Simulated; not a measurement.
# Cd4F8, PBE: a self-consistent calculation at fixed positions

Program: an electronic-structure code (development build), plane waves with its own PAW datasets. The cell is a known structure type with other elements put in, at an estimated volume. It was generated, and needn't be a real material.

## Input

Lengths are in Å, energies in eV and positions fractional. Keys for the starting density, mixing and convergence are left out.

```yaml
crystal:
  lattice:
    - [6.247381, 0.0, 0.0]
    - [0.0, 6.175454, 0.0]
    - [0.0, 0.0, 4.932143]
  atoms:
    - { symbol: Cd, position: [0.0, 0.0, 0.0] }
    - { symbol: Cd, position: [0.5, 0.0, 0.5] }
    - { symbol: Cd, position: [0.5, 0.5, 0.0] }
    - { symbol: Cd, position: [0.0, 0.5, 0.5] }
    - { symbol: F, position: [0.075, 0.062, 0.405] }
    - { symbol: F, position: [0.425, 0.938, 0.905] }
    - { symbol: F, position: [0.575, 0.438, 0.595] }
    - { symbol: F, position: [0.925, 0.562, 0.095] }
    - { symbol: F, position: [0.925, 0.938, 0.595] }
    - { symbol: F, position: [0.575, 0.062, 0.095] }
    - { symbol: F, position: [0.425, 0.562, 0.405] }
    - { symbol: F, position: [0.075, 0.438, 0.905] }
kpoints:
  mp_grid: { grid: [3, 3, 4], shift: [0.5, 0.0, 0.5] }
magnetization:
  spin_polarized: false
scf:
  occupations: { method: fermi_dirac, width: 0.0382 }
  lower_state_search: "off"
hamiltonian:
  pseudopotentials: { kind: paw }
  xc: pbe
basis:
  ecutwfc: 420
```

## Result

- Free energy: -39467.5310 eV per cell, -3288.9609 eV per atom (its zero depends on the PAW datasets)
- Energy extrapolated to zero smearing: -39467.5262 eV per cell
- Valence electrons: 136
- k-points at the start of the run: 8
- Spin: not polarised

Electrons near each atom are the smooth valence density's integral over a sphere (radii in Å: Cd 1.40, F 0.96). The spheres may overlap, only waves up to 11 Å⁻¹ are summed, and the values aren't ionic charges.

| Atom | Electrons |
|---|---|
| Cd 1 | 18.61 |
| Cd 2 | 18.61 |
| Cd 3 | 18.61 |
| Cd 4 | 18.61 |
| F 5 | 6.76 |
| F 6 | 6.76 |
| F 7 | 6.76 |
| F 8 | 6.76 |
| F 9 | 6.76 |
| F 10 | 6.76 |
| F 11 | 6.76 |
| F 12 | 6.76 |

Long-wave Fourier components of the smooth valence density, as its integral over the cell times exp(-iG·r), in electrons:

| h k l | d, Å | Re | Im |
|---|---|---|---|
| 1 1 1 | 3.280 | 26.0 | 0.00 |
| 1 1 -1 | 3.280 | 26.0 | 0.00 |
| 1 -1 1 | 3.280 | 26.0 | 0.00 |
| 1 -1 -1 | 3.280 | 26.0 | 0.00 |
| 2 0 0 | 3.124 | 80.8 | 0.00 |
| 0 2 0 | 3.088 | 85.9 | 0.00 |
| 2 1 0 | 2.787 | -13.0 | 0.00 |
| 2 -1 0 | 2.787 | 13.0 | 0.00 |
| 0 2 1 | 2.617 | -16.1 | 0.00 |
| 0 2 -1 | 2.617 | 16.1 | 0.00 |
| 0 0 2 | 2.466 | 60.2 | 0.00 |
| 2 1 1 | 2.427 | -16.1 | 0.00 |
| 2 1 -1 | 2.427 | 16.1 | 0.00 |
| 2 -1 1 | 2.427 | -16.1 | 0.00 |

This state isn't known to be the ground state.
